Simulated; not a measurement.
# Ge2SBr6, PBE: a self-consistent calculation at fixed positions

Program: an electronic-structure code (development build), plane waves with its own PAW datasets. The cell is a known structure type with other elements put in, at an estimated volume. It was generated, and needn't be a real material.

## Input

Lengths are in Å, energies in eV and positions fractional. Keys for the starting density, mixing and convergence are left out.

```yaml
crystal:
  lattice:
    - [0.0, 4.954599, 4.954599]
    - [4.954599, 0.0, 4.954599]
    - [4.954599, 4.954599, 0.0]
  atoms:
    - { symbol: Ge, position: [0.25, 0.25, 0.25] }
    - { symbol: Ge, position: [0.75, 0.75, 0.75] }
    - { symbol: S, position: [0.0, 0.0, 0.0] }
    - { symbol: Br, position: [0.755, 0.245, 0.245] }
    - { symbol: Br, position: [0.245, 0.755, 0.245] }
    - { symbol: Br, position: [0.245, 0.755, 0.755] }
    - { symbol: Br, position: [0.755, 0.245, 0.755] }
    - { symbol: Br, position: [0.245, 0.245, 0.755] }
    - { symbol: Br, position: [0.755, 0.755, 0.245] }
kpoints:
  mp_grid: { grid: [3, 3, 3], shift: [0.0, 0.0, 0.0] }
magnetization:
  spin_polarized: false
scf:
  occupations: { method: fermi_dirac, width: 0.0153 }
  lower_state_search: "off"
hamiltonian:
  pseudopotentials: { kind: paw }
  xc: pbe
basis:
  ecutwfc: 420
```

## Result

- Free energy: -26188.0508 eV per cell, -2909.7834 eV per atom (its zero depends on the PAW datasets)
- Energy extrapolated to zero smearing: -26188.0422 eV per cell
- Valence electrons: 76
- k-points at the start of the run: 4
- Spin: not polarised

Electrons near each atom are the smooth valence density's integral over a sphere (radii in Å: Ge 1.40, S 1.32, Br 1.40). The spheres may overlap, only waves up to 11 Å⁻¹ are summed, and the values aren't ionic charges.

| Atom | Electrons |
|---|---|
| Ge 1 | 12.16 |
| Ge 2 | 12.16 |
| S 3 | 5.33 |
| Br 4 | 6.02 |
| Br 5 | 6.02 |
| Br 6 | 6.02 |
| Br 7 | 6.02 |
| Br 8 | 6.02 |
| Br 9 | 6.02 |

Long-wave Fourier components of the smooth valence density, as its integral over the cell times exp(-iG·r), in electrons:

| h k l | d, Å | Re | Im |
|---|---|---|---|
| 0 0 1 | 5.721 | 5.62 | 0.00 |
| 0 1 0 | 5.721 | 5.62 | 0.00 |
| 1 0 0 | 5.721 | 5.62 | 0.00 |
| 1 1 1 | 5.721 | 5.62 | 0.00 |
| 0 1 1 | 4.955 | -9.07 | 0.00 |
| 1 0 1 | 4.955 | -9.07 | 0.00 |
| 1 1 0 | 4.955 | -9.07 | 0.00 |
| 1 2 1 | 3.503 | 16.2 | 0.00 |
| 2 1 1 | 3.503 | 16.2 | 0.00 |
| 0 1 -1 | 3.503 | 16.2 | 0.00 |
| 1 0 -1 | 3.503 | 16.2 | 0.00 |
| 1 1 2 | 3.503 | 16.2 | 0.00 |
| 1 -1 0 | 3.503 | 16.2 | 0.00 |
| 1 1 -1 | 2.988 | 2.24 | 0.00 |

This state isn't known to be the ground state.
